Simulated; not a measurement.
# O6Ba2Os2, PBE +U: a self-consistent calculation at fixed positions

Program: an electronic-structure code (development build), plane waves with its own PAW datasets. The cell is a known structure type with other elements put in, at an estimated volume. It was generated, and needn't be a real material.

## Input

Lengths are in Å, energies in eV and positions fractional. Keys for the starting density, mixing and convergence are left out.

```yaml
crystal:
  lattice:
    - [2.860963, 4.955331, 0.0]
    - [-2.860963, 4.955331, 0.0]
    - [0.0, 0.0, 4.933753]
  atoms:
    - { symbol: O, position: [0.83333, 0.83333, 0.25] }
    - { symbol: O, position: [0.16667, 0.66666, 0.75] }
    - { symbol: O, position: [0.33334, 0.83333, 0.25] }
    - { symbol: O, position: [0.16667, 0.16667, 0.75] }
    - { symbol: O, position: [0.83333, 0.33334, 0.25] }
    - { symbol: O, position: [0.66666, 0.16667, 0.75] }
    - { symbol: Ba, position: [0.3333, 0.3334, 0.25] }
    - { symbol: Ba, position: [0.6666, 0.6667, 0.75] }
    - { symbol: Os, position: [0.0, 0.0, 0.0] }
    - { symbol: Os, position: [0.0, 0.0, 0.5] }
kpoints:
  mp_grid: { grid: [4, 4, 4], shift: [0.0, 0.0, 0.5] }
magnetization:
  spin_polarized: false
scf:
  occupations: { method: fermi_dirac, width: 0.0331 }
  lower_state_search: "off"
hamiltonian:
  pseudopotentials: { kind: paw }
  xc: pbe
  hubbard:
    projectors: all-electron-ortho-atomic
    sites: [{ species: Os, l: d, u_eff: 3.34 }]
basis:
  ecutwfc: 420
```

## Result

- Free energy: -38067.6978 eV per cell, -3806.7698 eV per atom (its zero depends on the PAW datasets)
- Energy extrapolated to zero smearing: -38067.6852 eV per cell
- Valence electrons: 88
- k-points at the start of the run: 14
- Spin: not polarised

Electrons near each atom are the smooth valence density's integral over a sphere (radii in Å: O 0.95, Ba 1.40, Os 1.40). The spheres may overlap, only waves up to 11 Å⁻¹ are summed, and the values aren't ionic charges.

| Atom | Electrons |
|---|---|
| O 1 | 5.65 |
| O 2 | 5.65 |
| O 3 | 5.65 |
| O 4 | 5.65 |
| O 5 | 5.65 |
| O 6 | 5.65 |
| Ba 7 | 7.36 |
| Ba 8 | 7.36 |
| Os 9 | 15.50 |
| Os 10 | 15.50 |

Eigenvalues of the Hubbard occupation matrices (for one spin):

- Os 9 5d: 0.39 0.39 0.63 0.88 0.88
- Os 10 5d: 0.39 0.39 0.63 0.88 0.88

Long-wave Fourier components of the smooth valence density, as the integral over the cell of the density times exp(-iG·r), in electrons:

| h k l | d, Å | Re | Im |
|---|---|---|---|
| 0 1 0 | 4.955 | 24.3 | 0.00 |
| 1 0 0 | 4.955 | 24.3 | 0.00 |
| 1 1 0 | 4.955 | 24.3 | 0.00 |
| 0 1 1 | 3.496 | 0.83 | 0.00 |
| 0 1 -1 | 3.496 | -0.83 | 0.00 |
| 1 0 1 | 3.496 | 0.83 | 0.00 |
| 1 0 -1 | 3.496 | -0.83 | 0.00 |
| 1 1 1 | 3.496 | -0.83 | 0.00 |
| 1 1 -1 | 3.496 | 0.83 | 0.00 |
| 1 -1 0 | 2.861 | 14.7 | 0.00 |
| 1 2 0 | 2.861 | 14.7 | 0.00 |
| 2 1 0 | 2.861 | 14.7 | 0.00 |
| 0 2 0 | 2.478 | 0.66 | 0.00 |
| 2 0 0 | 2.478 | 0.66 | 0.00 |

This state isn't known to be the ground state.
